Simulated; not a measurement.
# Br2Y2O2, a composed functional: a self-consistent calculation at fixed positions

Program: an electronic-structure code (development build), plane waves with its own PAW datasets. The cell is a known structure type with other elements put in, then strained and with its atoms displaced. It was generated, and needn't be a real material.

## Input

Lengths are in Å, energies in eV and positions fractional. Keys for the starting density, mixing and convergence are left out.

```yaml
crystal:
  lattice:
    - [3.897796, -0.029495, -0.011629]
    - [-0.029495, 3.867078, -0.007239]
    - [-0.02553, -0.015893, 8.512418]
  atoms:
    - { symbol: Br, position: [0.002557, 0.492585, 0.677432] }
    - { symbol: Br, position: [0.497611, 0.981426, 0.336756] }
    - { symbol: "Y", position: [0.000471, 0.493769, 0.138843] }
    - { symbol: "Y", position: [0.48385, 0.989928, 0.864833] }
    - { symbol: O, position: [0.98393, 0.023745, 0.999562] }
    - { symbol: O, position: [0.511415, 0.500889, 0.995759] }
kpoints:
  mp_grid: { grid: [5, 5, 2], shift: [0.5, 0.5, 0.0] }
magnetization:
  spin_polarized: false
scf:
  occupations: { method: fermi_dirac }
  lower_state_search: "off"
hamiltonian:
  pseudopotentials: { kind: paw }
  xc: { exchange: r2scan, correlation: pbesol }
basis:
  ecutwfc: 500
```

## Result

- Free energy: -14485.6647 eV per cell, -2414.2775 eV per atom (its zero depends on the PAW datasets)
- Energy extrapolated to zero smearing: -14485.6647 eV per cell
- Valence electrons: 48
- k-points at the start of the run: 26
- Spin: not polarised

Electrons near each atom are the smooth valence density's integral over a sphere (radii in Å: Br 1.40, Y 1.40, O 0.95). The spheres may overlap, only waves up to 11 Å⁻¹ are summed, and the values aren't ionic charges.

| Atom | Electrons |
|---|---|
| Br 1 | 6.16 |
| Br 2 | 6.14 |
| Y 3 | 8.85 |
| Y 4 | 8.89 |
| O 5 | 5.81 |
| O 6 | 5.80 |

Long-wave Fourier components of the smooth valence density, as its integral over the cell times exp(-iG·r), in electrons:

| h k l | d, Å | Re | Im |
|---|---|---|---|
| 0 0 1 | 8.512 | 18.3 | 0.32 |
| 0 0 2 | 4.256 | 3.89 | 0.81 |
| 1 0 0 | 3.897 | 0.02 | 0.06 |
| 0 1 0 | 3.867 | -0.09 | -0.28 |
| 1 0 -1 | 3.552 | -0.27 | 3.20 |
| 1 0 1 | 3.536 | 0.64 | -2.20 |
| 0 1 -1 | 3.526 | -0.30 | -3.27 |
| 0 1 1 | 3.515 | -0.14 | 1.73 |
| 1 0 -2 | 2.883 | -1.10 | 15.5 |
| 0 1 -2 | 2.867 | 1.45 | -14.8 |
| 1 0 2 | 2.866 | -0.15 | -13.6 |
| 0 1 2 | 2.857 | -0.29 | 13.3 |
| 0 0 3 | 2.837 | 5.50 | 0.01 |
| 1 -1 0 | 2.766 | -5.71 | 1.21 |

This state isn't known to be the ground state.
